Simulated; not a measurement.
# Ge4Ag4KBa, PBE: a self-consistent calculation at fixed positions

Program: an electronic-structure code (development build), plane waves with its own PAW datasets. The cell is a crystal's, with a point defect. It was generated, and needn't be a real material.

## Input

Lengths are in Å, energies in eV and positions fractional. Keys for the starting density, mixing and convergence are left out.

```yaml
crystal:
  lattice:
    - [-2.218926, 2.348686, 5.402211]
    - [4.504114, 0.031888, 0.014727]
    - [2.282702, 6.777768, -5.259941]
  atoms:
    - { symbol: Ge, position: [0.078076, 0.381078, 0.309077] }
    - { symbol: Ge, position: [0.572493, 0.373483, 0.810208] }
    - { symbol: Ge, position: [0.440497, 0.621789, 0.195318] }
    - { symbol: Ge, position: [0.922135, 0.62279, 0.688726] }
    - { symbol: Ag, position: [0.129445, 0.243555, 0.631447] }
    - { symbol: Ag, position: [0.628142, 0.24981, 0.124767] }
    - { symbol: Ag, position: [0.378798, 0.740639, 0.878242] }
    - { symbol: Ag, position: [0.873457, 0.750121, 0.373546] }
    - { symbol: K, position: [0.002268, 0.007145, 0.001197] }
    - { symbol: Ba, position: [0.493383, 0.000932, 0.499543] }
kpoints:
  mp_grid: { grid: [3, 4, 2], shift: [0.5, 0.0, 0.0] }
magnetization:
  spin_polarized: false
scf:
  occupations: { method: fermi_dirac }
  lower_state_search: "off"
hamiltonian:
  pseudopotentials: { kind: paw }
  xc: pbe
basis:
  ecutwfc: 420
```

## Result

- Free energy: -55031.2321 eV per cell, -5503.1232 eV per atom (its zero depends on the PAW datasets)
- Energy extrapolated to zero smearing: -55031.1730 eV per cell
- Valence electrons: 151
- k-points at the start of the run: 14
- Spin: not polarised

Electrons near each atom are the smooth valence density's integral over a sphere (radii in Å: Ge 1.40, Ag 1.40, K 1.40, Ba 1.40). The spheres may overlap, only waves up to 11 Å⁻¹ are summed, and the values aren't ionic charges.

| Atom | Electrons |
|---|---|
| Ge 1 | 12.92 |
| Ge 2 | 12.96 |
| Ge 3 | 12.97 |
| Ge 4 | 12.93 |
| Ag 5 | 18.12 |
| Ag 6 | 18.12 |
| Ag 7 | 18.10 |
| Ag 8 | 18.14 |
| K 9 | 7.86 |
| Ba 10 | 7.39 |

Long-wave Fourier components of the smooth valence density, as its integral over the cell times exp(-iG·r), in electrons:

| h k l | d, Å | Re | Im |
|---|---|---|---|
| 0 0 1 | 8.305 | 0.17 | -0.17 |
| 1 0 0 | 5.720 | -1.02 | 0.82 |
| 1 0 -1 | 5.372 | -48.0 | 0.36 |
| 1 0 1 | 4.246 | -20.3 | 0.91 |
| 0 1 0 | 4.163 | -20.8 | -0.38 |
| 0 0 2 | 4.153 | -22.4 | 0.33 |
| 1 -1 -1 | 4.144 | -22.0 | 1.03 |
| 0 1 1 | 4.004 | 1.53 | -0.64 |
| 1 -1 0 | 3.954 | 3.70 | -0.16 |
| 1 0 -2 | 3.842 | -0.17 | 0.52 |
| 1 -1 -2 | 3.504 | 1.12 | -0.28 |
| 0 1 -1 | 3.491 | -0.36 | -1.13 |
| 0 1 2 | 3.227 | -3.68 | -0.68 |
| 1 -1 1 | 3.183 | -3.59 | 2.00 |

This state isn't known to be the ground state.
